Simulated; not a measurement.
# Sb2Te2Se, a composed functional: a self-consistent calculation at fixed positions

Program: an electronic-structure code (development build), plane waves with its own PAW datasets. The cell is strained, with displaced atoms. It was generated, and needn't be a real material.

## Input

Lengths are in Å, energies in eV and positions fractional. Keys for the starting density, mixing and convergence are left out.

```yaml
crystal:
  lattice:
    - [1.994482, 3.566009, -0.01117]
    - [-2.106818, 3.630866, 0.007933]
    - [-0.008073, -2.403412, 9.989328]
  atoms:
    - { symbol: Sb, position: [0.349617, 0.348974, 0.163092] }
    - { symbol: Sb, position: [0.652423, 0.494017, 0.803924] }
    - { symbol: Te, position: [0.703938, 0.832838, 0.346751] }
    - { symbol: Te, position: [0.24499, 0.222987, 0.631987] }
    - { symbol: Se, position: [0.045673, 0.037022, 0.020112] }
kpoints:
  mp_grid: { grid: [5, 5, 2], shift: [0.0, 0.5, 0.0] }
magnetization:
  spin_polarized: false
scf:
  occupations: { method: fermi_dirac }
  lower_state_search: "off"
hamiltonian:
  pseudopotentials: { kind: paw }
  xc: { exchange: { pbe: 0.23, b88: 0.77 }, correlation: pbesol }
basis:
  ecutwfc: 420
```

## Result

- Free energy: -32516.4201 eV per cell, -6503.2840 eV per atom (its zero depends on the PAW datasets)
- Energy extrapolated to zero smearing: -32516.4122 eV per cell
- Valence electrons: 78
- k-points at the start of the run: 26
- Spin: not polarised

Electrons near each atom are the smooth valence density's integral over a sphere (radii in Å: Sb 1.40, Te 1.40, Se 1.40). The spheres may overlap, only waves up to 11 Å⁻¹ are summed, and the values aren't ionic charges.

| Atom | Electrons |
|---|---|
| Sb 1 | 13.17 |
| Sb 2 | 13.01 |
| Te 3 | 14.11 |
| Te 4 | 14.11 |
| Se 5 | 15.15 |

Long-wave Fourier components of the smooth valence density, as the integral over the cell of the density times exp(-iG·r), in electrons:

| h k l | d, Å | Re | Im |
|---|---|---|---|
| 0 0 1 | 9.988 | 8.40 | -2.00 |
| 0 0 2 | 4.994 | -7.16 | -7.21 |
| 0 1 0 | 3.588 | 2.98 | -12.5 |
| 1 1 -1 | 3.572 | 5.25 | -11.5 |
| 0 1 -1 | 3.505 | -7.40 | 3.60 |
| 1 1 0 | 3.497 | -7.46 | -4.12 |
| 1 0 0 | 3.487 | -2.79 | -3.72 |
| 1 0 -1 | 3.428 | 6.60 | -4.29 |
| 0 0 3 | 3.329 | 11.2 | -6.33 |
| 0 1 1 | 3.263 | 8.98 | -13.4 |
| 1 1 -2 | 3.244 | 3.79 | -8.75 |
| 1 0 1 | 3.172 | 8.61 | -2.51 |
| 1 1 1 | 3.083 | 38.2 | 3.58 |
| 0 1 -2 | 3.083 | 42.3 | -0.17 |

This state isn't known to be the ground state.
